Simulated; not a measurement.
# Cs2I6Au2, r2SCAN: a self-consistent calculation at fixed positions

Program: an electronic-structure code (development build), plane waves with its own PAW datasets. The cell is a known structure type with other elements put in, at an estimated volume, with no exact symmetry. It was generated, and needn't be a real material.

## Input

Lengths are in Å, energies in eV and positions fractional. Keys for the starting density, mixing and convergence are left out.

```yaml
crystal:
  lattice:
    - [4.05851491, 7.1981291, -0.12258166]
    - [-4.00819506, 7.16907727, -0.16996631]
    - [0.03951041, -0.14083497, 6.76828967]
  atoms:
    - { symbol: Cs, position: [0.322606, 0.303984, 0.265107] }
    - { symbol: Cs, position: [0.671382, 0.667748, 0.772407] }
    - { symbol: I, position: [0.187129, 0.639209, 0.754633] }
    - { symbol: I, position: [0.31838, 0.881498, 0.296931] }
    - { symbol: I, position: [0.174649, 0.165528, 0.785307] }
    - { symbol: I, position: [0.844031, 0.303113, 0.246824] }
    - { symbol: I, position: [0.704042, 0.168426, 0.755853] }
    - { symbol: I, position: [0.805802, 0.825338, 0.254213] }
    - { symbol: Au, position: [0.993129, 0.030289, 0.001369] }
    - { symbol: Au, position: [0.025485, 0.998179, 0.549127] }
kpoints:
  mp_grid: { grid: [3, 3, 3], shift: [0.5, 0.5, 0.5] }
magnetization:
  spin_polarized: false
scf:
  occupations: { method: fermi_dirac }
  lower_state_search: "off"
hamiltonian:
  pseudopotentials: { kind: paw }
  xc: r2scan
basis:
  ecutwfc: 500
```

## Result

- Free energy: -82872.7170 eV per cell, -8287.2717 eV per atom (its zero depends on the PAW datasets)
- Energy extrapolated to zero smearing: -82872.6219 eV per cell
- Valence electrons: 158
- k-points at the start of the run: 14
- Spin: not polarised

Electrons near each atom are the smooth valence density's integral over a sphere (radii in Å: Cs 1.40, I 1.40, Au 1.40). The spheres may overlap, only waves up to 11 Å⁻¹ are summed, and the values aren't ionic charges.

| Atom | Electrons |
|---|---|
| Cs 1 | 6.68 |
| Cs 2 | 6.67 |
| I 3 | 15.07 |
| I 4 | 15.11 |
| I 5 | 15.16 |
| I 6 | 15.19 |
| I 7 | 15.16 |
| I 8 | 15.08 |
| Au 9 | 17.90 |
| Au 10 | 17.83 |

Long-wave Fourier components of the smooth valence density, as the integral over the cell of the density times exp(-iG·r), in electrons:

| h k l | d, Å | Re | Im |
|---|---|---|---|
| 1 1 0 | 7.179 | 38.3 | -9.85 |
| 1 0 0 | 7.055 | 43.7 | -2.00 |
| 0 1 0 | 7.010 | 46.8 | -8.68 |
| 0 0 1 | 6.764 | 0.95 | 5.17 |
| 1 1 -1 | 5.027 | 13.3 | -11.1 |
| 0 1 -1 | 4.943 | -12.3 | -4.90 |
| 1 0 -1 | 4.907 | -10.8 | 0.22 |
| 1 0 1 | 4.859 | 18.5 | 10.1 |
| 1 1 1 | 4.825 | -15.7 | 11.5 |
| 0 1 1 | 4.795 | 9.37 | -10.9 |
| 2 1 0 | 4.130 | 14.5 | -1.52 |
| 1 2 0 | 4.103 | 10.8 | -23.8 |
| 1 -1 0 | 4.033 | 14.5 | 5.92 |
| 2 2 0 | 3.589 | -1.59 | -6.22 |

This state isn't known to be the ground state.
